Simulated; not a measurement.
# Cl2B6Pr4, r2SCAN: a self-consistent calculation at fixed positions

Program: an electronic-structure code (development build), plane waves with its own PAW datasets. The cell is strained, with displaced atoms. It was generated, and needn't be a real material.

## Input

Lengths are in Å, energies in eV and positions fractional. Keys for the starting density, mixing and convergence are left out.

```yaml
crystal:
  lattice:
    - [3.790733, 0.034036, -0.01336]
    - [-1.86589, 3.254503, -0.020271]
    - [-0.052845, -0.123096, 15.123947]
  atoms:
    - { symbol: Cl, position: [0.00354, 0.023487, 0.501831] }
    - { symbol: Cl, position: [0.006596, 0.992579, 0.997254] }
    - { symbol: B, position: [0.651267, 0.857348, 0.248853] }
    - { symbol: B, position: [0.851999, 0.667314, 0.754601] }
    - { symbol: B, position: [0.181611, 0.838959, 0.247441] }
    - { symbol: B, position: [0.321758, 0.15521, 0.747148] }
    - { symbol: B, position: [0.150795, 0.345976, 0.243983] }
    - { symbol: B, position: [0.839125, 0.175273, 0.746699] }
    - { symbol: Pr, position: [0.695633, 0.359757, 0.367964] }
    - { symbol: Pr, position: [0.343793, 0.661878, 0.871303] }
    - { symbol: Pr, position: [0.706633, 0.365611, 0.130871] }
    - { symbol: Pr, position: [0.345372, 0.659208, 0.63166] }
kpoints:
  mp_grid: { grid: [5, 6, 2], shift: [0.5, 0.0, 0.5] }
magnetization:
  spin_polarized: false
scf:
  occupations: { method: fermi_dirac, width: 0.1115 }
  lower_state_search: "off"
hamiltonian:
  pseudopotentials: { kind: paw }
  xc: r2scan
basis:
  ecutwfc: 500
```

## Result

- Free energy: -30904.4565 eV per cell, -2575.3714 eV per atom (its zero depends on the PAW datasets)
- Energy extrapolated to zero smearing: -30903.7836 eV per cell
- Valence electrons: 84
- k-points at the start of the run: 30
- Spin: not polarised

Electrons near each atom are the smooth valence density's integral over a sphere (radii in Å: Cl 1.28, B 1.15, Pr 1.40). The spheres may overlap, only waves up to 11 Å⁻¹ are summed, and the values aren't ionic charges.

| Atom | Electrons |
|---|---|
| Cl 1 | 6.34 |
| Cl 2 | 6.35 |
| B 3 | 3.12 |
| B 4 | 3.09 |
| B 5 | 3.14 |
| B 6 | 3.08 |
| B 7 | 3.12 |
| B 8 | 3.08 |
| Pr 9 | 10.63 |
| Pr 10 | 10.63 |
| Pr 11 | 10.69 |
| Pr 12 | 10.66 |

Long-wave Fourier components of the smooth valence density, as its integral over the cell times exp(-iG·r), in electrons:

| h k l | d, Å | Re | Im |
|---|---|---|---|
| 0 0 1 | 15.122 | 0.39 | 0.06 |
| 0 0 2 | 7.561 | -7.11 | -0.31 |
| 0 0 3 | 5.041 | 0.09 | 0.84 |
| 0 0 4 | 3.780 | -9.24 | 1.01 |
| 1 0 0 | 3.305 | -1.32 | 1.08 |
| 0 1 0 | 3.271 | -5.44 | 0.62 |
| 1 -1 0 | 3.254 | -3.31 | 1.22 |
| 1 0 -1 | 3.239 | -13.4 | 1.72 |
| 1 0 1 | 3.220 | 14.0 | -1.85 |
| 0 1 -1 | 3.208 | 11.8 | -0.06 |
| 0 1 1 | 3.186 | -12.0 | 2.08 |
| 1 -1 1 | 3.183 | -12.9 | 1.02 |
| 1 -1 -1 | 3.180 | 12.5 | -2.53 |
| 1 0 -2 | 3.044 | 6.34 | 0.06 |

This state isn't known to be the ground state.
